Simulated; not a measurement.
# Cd2Te2, a composed functional: a self-consistent calculation at fixed positions

Program: an electronic-structure code (development build), plane waves with its own PAW datasets. The cell is strained, with displaced atoms. It was generated, and needn't be a real material.

## Input

Lengths are in Å, energies in eV and positions fractional. Keys for the starting density, mixing and convergence are left out.

```yaml
crystal:
  lattice:
    - [-3.191325, 6.442351, 3.20448]
    - [3.21135, -0.002948, 3.230402]
    - [3.207558, 3.22887, 0.000844]
  atoms:
    - { symbol: Cd, position: [0.005214, 0.00039, 0.997129] }
    - { symbol: Cd, position: [0.501835, 0.493228, 0.012451] }
    - { symbol: Te, position: [0.12142, 0.376, 0.2316] }
    - { symbol: Te, position: [0.628291, 0.869119, 0.236638] }
kpoints:
  mp_grid: { grid: [3, 5, 5], shift: [0.5, 0.5, 0.0] }
magnetization:
  spin_polarized: false
scf:
  occupations: { method: fermi_dirac }
  lower_state_search: "off"
hamiltonian:
  pseudopotentials: { kind: paw }
  xc: { exchange: { rpw86: 0.4, slater: 0.6 }, correlation: lyp }
basis:
  ecutwfc: 420
```

## Result

- Free energy: -30050.7403 eV per cell, -7512.6851 eV per atom (its zero depends on the PAW datasets)
- Energy extrapolated to zero smearing: -30050.7402 eV per cell
- Valence electrons: 72
- k-points at the start of the run: 38
- Spin: not polarised

Electrons near each atom are the smooth valence density's integral over a sphere (radii in Å: Cd 1.40, Te 1.40). The spheres may overlap, only waves up to 11 Å⁻¹ are summed, and the values aren't ionic charges.

| Atom | Electrons |
|---|---|
| Cd 1 | 18.81 |
| Cd 2 | 18.78 |
| Te 3 | 14.20 |
| Te 4 | 14.19 |

Long-wave Fourier components of the smooth valence density, as its integral over the cell times exp(-iG·r), in electrons:

| h k l | d, Å | Re | Im |
|---|---|---|---|
| 1 0 0 | 7.407 | 0.42 | 0.05 |
| 0 1 0 | 3.894 | -0.34 | -0.35 |
| 1 0 1 | 3.892 | 0.72 | 0.62 |
| 0 1 1 | 3.874 | 0.09 | 0.89 |
| 1 -1 0 | 3.723 | 30.7 | 20.9 |
| 1 1 1 | 3.719 | 27.8 | 21.0 |
| 0 0 1 | 3.717 | 32.5 | -22.9 |
| 2 0 0 | 3.703 | 30.3 | -23.4 |
| 2 0 1 | 3.226 | 8.21 | -4.12 |
| 1 1 0 | 3.224 | 8.15 | -0.38 |
| 1 -1 -1 | 3.204 | 8.27 | 1.93 |
| 2 1 1 | 2.956 | -0.53 | 0.55 |
| 2 -1 0 | 2.952 | -0.83 | 0.90 |
| 1 0 -1 | 2.946 | -0.05 | -1.48 |

This state isn't known to be the ground state.
